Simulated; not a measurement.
# Rh2Pb4, PBE with spin-orbit coupling: a self-consistent calculation at fixed positions

Program: an electronic-structure code (development build), plane waves with its own PAW datasets. The cell is strained, with displaced atoms. It was generated, and needn't be a real material.

## Input

Lengths are in Å, energies in eV and positions fractional. Keys for the starting density, mixing and convergence are left out.

```yaml
crystal:
  lattice:
    - [-3.469864, 3.647469, 3.07029]
    - [3.479487, -3.558535, 2.980165]
    - [3.11186, 3.200531, -2.96923]
  atoms:
    - { symbol: Rh, position: [0.233131, 0.257829, 0.985042], spin: 1, spin_axis: [0.58043, 0.59697, -0.55383] }
    - { symbol: Rh, position: [0.749941, 0.719377, 0.987345], spin: 1, spin_axis: [0.58043, 0.59697, -0.55383] }
    - { symbol: Pb, position: [0.645293, 0.132942, 0.802762] }
    - { symbol: Pb, position: [0.174651, 0.341783, 0.490318] }
    - { symbol: Pb, position: [0.351291, 0.868887, 0.199863] }
    - { symbol: Pb, position: [0.860959, 0.687996, 0.502695] }
kpoints:
  mp_grid: { grid: [4, 4, 4], shift: [0.0, 0.0, 0.0] }
magnetization:
  noncollinear: true
  spin_orbit: true
scf:
  occupations: { method: fermi_dirac, width: 0.0418 }
hamiltonian:
  pseudopotentials: { kind: paw_fr }
  xc: pbe
basis:
  ecutwfc: 420
```

## Result

- Free energy: -60589.2489 eV per cell, -10098.2082 eV per atom (its zero depends on the PAW datasets)
- Energy extrapolated to zero smearing: -60589.2391 eV per cell
- Valence electrons: 90
- k-points at the start of the run: 64
- Spin: spinor wavefunctions, with every site's spin moment under 0.01 μB

Electrons near each atom are the smooth valence density's integral over a sphere (radii in Å: Rh 1.40, Pb 1.40). The spheres may overlap, only waves up to 11 Å⁻¹ are summed, and the values aren't ionic charges.

| Atom | Electrons |
|---|---|
| Rh 1 | 16.17 |
| Rh 2 | 16.15 |
| Pb 3 | 12.11 |
| Pb 4 | 12.12 |
| Pb 5 | 12.10 |
| Pb 6 | 12.13 |

Long-wave Fourier components of the smooth valence density, as its integral over the cell times exp(-iG·r), in electrons:

| h k l | d, Å | Re | Im |
|---|---|---|---|
| 1 -1 0 | 5.001 | 17.0 | -1.06 |
| 1 0 0 | 4.592 | 0.37 | -1.33 |
| 0 0 1 | 4.495 | 13.4 | 1.88 |
| 0 1 0 | 4.460 | 1.02 | 0.57 |
| 0 1 -1 | 4.459 | -3.28 | -1.15 |
| 1 0 -1 | 4.436 | 2.25 | 1.59 |
| 1 -1 1 | 3.408 | 8.83 | 1.51 |
| 1 -1 -1 | 3.282 | 10.5 | -2.14 |
| 1 1 -1 | 3.024 | 8.07 | -4.04 |
| 2 -1 0 | 2.834 | 25.9 | -1.46 |
| 1 -2 1 | 2.776 | 13.2 | 1.43 |
| 2 -1 -1 | 2.760 | -17.9 | 1.52 |
| 1 -2 0 | 2.741 | -29.3 | -0.71 |
| 1 0 1 | 2.645 | -18.6 | 0.81 |

This state isn't known to be the ground state.
